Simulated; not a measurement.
# BaSnAg2S4, PBEsol: a self-consistent calculation at fixed positions

Program: an electronic-structure code (development build), plane waves with its own PAW datasets. The cell is strained, with displaced atoms. It was generated, and needn't be a real material. It carries a charge of -1 e.

## Input

Lengths are in Å, energies in eV and positions fractional. Keys for the starting density, mixing and convergence are left out.

```yaml
crystal:
  lattice:
    - [-3.441363, 3.931678, 3.353]
    - [3.481099, -3.945974, 3.411249]
    - [3.471072, 3.97206, -3.369931]
  atoms:
    - { symbol: Ba, position: [0.99276, 0.00327, 0.037774] }
    - { symbol: Sn, position: [0.489621, 0.939719, 0.451752] }
    - { symbol: Ag, position: [0.171534, 0.469818, 0.67871] }
    - { symbol: Ag, position: [0.753224, 0.493257, 0.296234] }
    - { symbol: S, position: [0.547139, 0.386662, 0.53633] }
    - { symbol: S, position: [0.884485, 0.038544, 0.457387] }
    - { symbol: S, position: [0.495005, 0.005969, 0.874599] }
    - { symbol: S, position: [0.134144, 0.622075, 0.12849] }
kpoints:
  mp_grid: { grid: [4, 4, 4], shift: [0.5, 0.5, 0.0] }
magnetization:
  spin_polarized: false
scf:
  occupations: { method: fermi_dirac, width: 0.0932 }
  lower_state_search: "off"
hamiltonian:
  pseudopotentials: { kind: paw }
  xc: pbesol
total_charge: -1
basis:
  ecutwfc: 420
```

## Result

- Free energy: -30390.2097 eV per cell, -3798.7762 eV per atom (its zero depends on the PAW datasets)
- Energy extrapolated to zero smearing: -30390.1575 eV per cell
- Valence electrons: 87
- k-points at the start of the run: 32
- Spin: not polarised

Electrons near each atom are the smooth valence density's integral over a sphere (radii in Å: Ba 1.40, Sn 1.40, Ag 1.40, S 1.32). The spheres may overlap, only waves up to 11 Å⁻¹ are summed, and the values aren't ionic charges.

| Atom | Electrons |
|---|---|
| Ba 1 | 7.45 |
| Sn 2 | 12.80 |
| Ag 3 | 18.28 |
| Ag 4 | 18.16 |
| S 5 | 5.47 |
| S 6 | 5.77 |
| S 7 | 5.35 |
| S 8 | 5.62 |

Long-wave Fourier components of the smooth valence density, as the integral over the cell of the density times exp(-iG·r), in electrons:

| h k l | d, Å | Re | Im |
|---|---|---|---|
| 0 0 1 | 5.239 | -18.6 | -6.10 |
| 1 -1 0 | 5.200 | -14.1 | 3.08 |
| 0 1 -1 | 5.150 | 2.05 | 3.33 |
| 1 0 0 | 5.128 | 0.92 | 2.36 |
| 0 1 0 | 4.877 | -13.1 | -0.86 |
| 1 0 -1 | 4.819 | -13.2 | -5.12 |
| 1 -1 1 | 3.952 | -17.1 | -5.94 |
| 1 -1 -1 | 3.476 | 29.0 | -2.62 |
| 1 1 -1 | 3.382 | 29.0 | 11.7 |
| 1 0 1 | 3.074 | 29.6 | 0.22 |
| 0 1 -2 | 3.068 | 30.3 | -10.4 |
| 1 -2 1 | 3.067 | 33.5 | -9.54 |
| 2 -1 0 | 3.043 | 33.0 | 14.2 |
| 0 1 1 | 2.896 | 8.93 | 1.60 |

This state isn't known to be the ground state.
